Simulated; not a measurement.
# CaSe, a composed functional: a self-consistent calculation at fixed positions

Program: an electronic-structure code (development build), plane waves with its own PAW datasets. The cell is a known structure type with other elements put in, at an estimated volume. It was generated, and needn't be a real material.

## Input

Lengths are in Å, energies in eV and positions fractional. Keys for the starting density, mixing and convergence are left out.

```yaml
crystal:
  lattice:
    - [0.0, 2.926167, 2.926167]
    - [2.926167, 0.0, 2.926167]
    - [2.926167, 2.926167, 0.0]
  atoms:
    - { symbol: Ca, position: [0.0, 0.0, 0.0] }
    - { symbol: Se, position: [0.5, 0.5, 0.5] }
kpoints:
  mp_grid: { grid: [5, 5, 5], shift: [0.0, 0.0, 0.0] }
magnetization:
  spin_polarized: false
scf:
  occupations: { method: fermi_dirac, width: 0.03 }
  lower_state_search: "off"
hamiltonian:
  pseudopotentials: { kind: paw }
  xc: { exchange: { slater: 0.77, rpbe: 0.23 }, correlation: lyp }
basis:
  ecutwfc: 420
```

## Result

- Free energy: -7147.4494 eV per cell, -3573.7247 eV per atom (its zero depends on the PAW datasets)
- Energy extrapolated to zero smearing: -7147.4494 eV per cell
- Valence electrons: 26
- k-points at the start of the run: 10
- Spin: not polarised

Electrons near each atom are the smooth valence density's integral over a sphere (radii in Å: Ca 1.40, Se 1.40). The spheres may overlap, only waves up to 11 Å⁻¹ are summed, and the values aren't ionic charges.

| Atom | Electrons |
|---|---|
| Ca 1 | 8.51 |
| Se 2 | 15.14 |

Long-wave Fourier components of the smooth valence density, as its integral over the cell times exp(-iG·r), in electrons:

| h k l | d, Å | Re | Im |
|---|---|---|---|
| 0 0 1 | 3.379 | -5.64 | 0.00 |
| 0 1 0 | 3.379 | -5.64 | 0.00 |
| 1 0 0 | 3.379 | -5.64 | 0.00 |
| 1 1 1 | 3.379 | -5.64 | 0.00 |
| 0 1 1 | 2.926 | 16.3 | 0.00 |
| 1 0 1 | 2.926 | 16.3 | 0.00 |
| 1 1 0 | 2.926 | 16.3 | 0.00 |
| 0 1 -1 | 2.069 | 11.8 | 0.00 |
| 1 0 -1 | 2.069 | 11.8 | 0.00 |
| 1 1 2 | 2.069 | 11.8 | 0.00 |
| 1 2 1 | 2.069 | 11.8 | 0.00 |
| 1 -1 0 | 2.069 | 11.8 | 0.00 |
| 2 1 1 | 2.069 | 11.8 | 0.00 |
| 0 1 2 | 1.764 | -3.86 | 0.00 |

This state isn't known to be the ground state.
